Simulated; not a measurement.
# Ag2In, PBE: a self-consistent calculation at fixed positions

Program: an electronic-structure code (development build), plane waves with its own PAW datasets. The cell is a crystal's, with a point defect. It was generated, and needn't be a real material.

## Input

Lengths are in Å, energies in eV and positions fractional. Keys for the starting density, mixing and convergence are left out.

```yaml
crystal:
  lattice:
    - [0.035762, 3.524166, 3.414274]
    - [3.520678, -0.072939, 3.522975]
    - [3.404282, 3.516471, 0.043457]
  atoms:
    - { symbol: Ag, position: [0.248226, 0.238145, 0.279477] }
    - { symbol: Ag, position: [0.759172, 0.762183, 0.737782] }
    - { symbol: In, position: [0.011677, 0.002415, 0.990259] }
kpoints:
  mp_grid: { grid: [5, 4, 5], shift: [0.5, 0.0, 0.0] }
magnetization:
  spin_polarized: false
scf:
  occupations: { method: fermi_dirac }
  lower_state_search: "off"
hamiltonian:
  pseudopotentials: { kind: paw }
  xc: pbe
basis:
  ecutwfc: 420
```

## Result

- Free energy: -20778.1428 eV per cell, -6926.0476 eV per atom (its zero depends on the PAW datasets)
- Energy extrapolated to zero smearing: -20778.1209 eV per cell
- Valence electrons: 51
- k-points at the start of the run: 51
- Spin: not polarised

Electrons near each atom are the smooth valence density's integral over a sphere (radii in Å: Ag 1.40, In 1.40). The spheres may overlap, only waves up to 11 Å⁻¹ are summed, and the values aren't ionic charges.

| Atom | Electrons |
|---|---|
| Ag 1 | 17.90 |
| Ag 2 | 17.89 |
| In 3 | 11.35 |

Long-wave Fourier components of the smooth valence density, as the integral over the cell of the density times exp(-iG·r), in electrons:

| h k l | d, Å | Re | Im |
|---|---|---|---|
| 0 1 0 | 4.136 | 11.7 | -0.14 |
| 1 1 1 | 4.024 | 9.88 | -0.30 |
| 1 0 0 | 3.965 | 10.2 | -0.70 |
| 0 0 1 | 3.953 | 5.24 | 0.77 |
| 1 0 1 | 3.556 | -19.3 | 2.07 |
| 1 1 0 | 3.444 | -19.0 | -0.09 |
| 0 1 1 | 3.441 | -19.1 | 1.92 |
| 1 -1 0 | 2.501 | 27.9 | -0.85 |
| 0 1 -1 | 2.496 | 27.4 | 0.65 |
| 1 2 1 | 2.490 | 27.7 | -1.98 |
| 2 1 1 | 2.452 | 27.3 | -2.78 |
| 1 1 2 | 2.446 | 26.9 | -2.57 |
| 1 0 -1 | 2.383 | 26.3 | -0.17 |
| 1 -1 1 | 2.165 | 2.08 | 0.27 |

This state isn't known to be the ground state.
